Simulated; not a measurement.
# CrNaS2, r2SCAN: a self-consistent calculation at fixed positions

Program: an electronic-structure code (development build), plane waves with its own PAW datasets. The cell is strained, with displaced atoms. It was generated, and needn't be a real material.

## Input

Lengths are in Å, energies in eV and positions fractional. Keys for the starting density, mixing and convergence are left out.

```yaml
crystal:
  lattice:
    - [0.01865, -1.758292, 3.008907]
    - [0.895303, -3.334071, -0.024617]
    - [6.622058, -0.039518, 0.018486]
  atoms:
    - { symbol: Cr, position: [0.002771, 0.984794, 0.002639] }
    - { symbol: Na, position: [0.489964, 0.020088, 0.490621] }
    - { symbol: S, position: [0.264455, 0.468873, 0.787536] }
    - { symbol: S, position: [0.722305, 0.52538, 0.201763] }
kpoints:
  mp_grid: { grid: [6, 6, 3], shift: [0.0, 0.0, 0.0] }
magnetization:
  spin_polarized: true
scf:
  occupations: { method: tetrahedron }
hamiltonian:
  pseudopotentials: { kind: paw }
  xc: r2scan
basis:
  ecutwfc: 500
```

## Result

- Free energy: -6687.9045 eV per cell, -1671.9761 eV per atom (its zero depends on the PAW datasets)
- Valence electrons: 35
- k-points at the start of the run: 56
- Spin: collinear
- Total spin moment of the cell: about 3.0 μB

Electrons near each atom are the smooth valence density's integral over a sphere (radii in Å: Cr 1.40, Na 1.40, S 1.32). The spheres may overlap, only waves up to 11 Å⁻¹ are summed, and the values aren't ionic charges. The spin moments are the program's own, from other spheres that don't overlap.

| Atom | Electrons | Spin moment, μB |
|---|---|---|
| Cr 1 | 13.42 | 2.73 |
| Na 2 | 8.41 | 0.00 |
| S 3 | 5.50 | -0.05 |
| S 4 | 5.56 | -0.04 |

Long-wave Fourier components of the smooth valence density, as the integral over the cell of the density times exp(-iG·r), in electrons:

| h k l | d, Å | Re | Im |
|---|---|---|---|
| 0 0 1 | 6.324 | 7.05 | -0.58 |
| 0 0 2 | 3.162 | 11.4 | 0.14 |
| 1 0 0 | 3.023 | 2.00 | -0.61 |
| 0 1 1 | 2.982 | 2.17 | 1.17 |
| 1 1 0 | 2.944 | 2.38 | 1.12 |
| 1 0 -1 | 2.888 | 10.7 | -0.02 |
| 0 1 0 | 2.888 | 10.6 | -0.04 |
| 1 1 1 | 2.858 | 10.8 | 0.08 |
| 1 0 1 | 2.591 | 18.2 | 0.74 |
| 0 1 2 | 2.540 | 17.9 | 0.76 |
| 1 1 -1 | 2.513 | 17.7 | 0.12 |
| 0 1 -1 | 2.374 | 0.57 | 2.00 |
| 1 1 2 | 2.361 | 0.40 | -0.15 |
| 1 0 -2 | 2.354 | 0.64 | 0.47 |

This state isn't known to be the ground state.
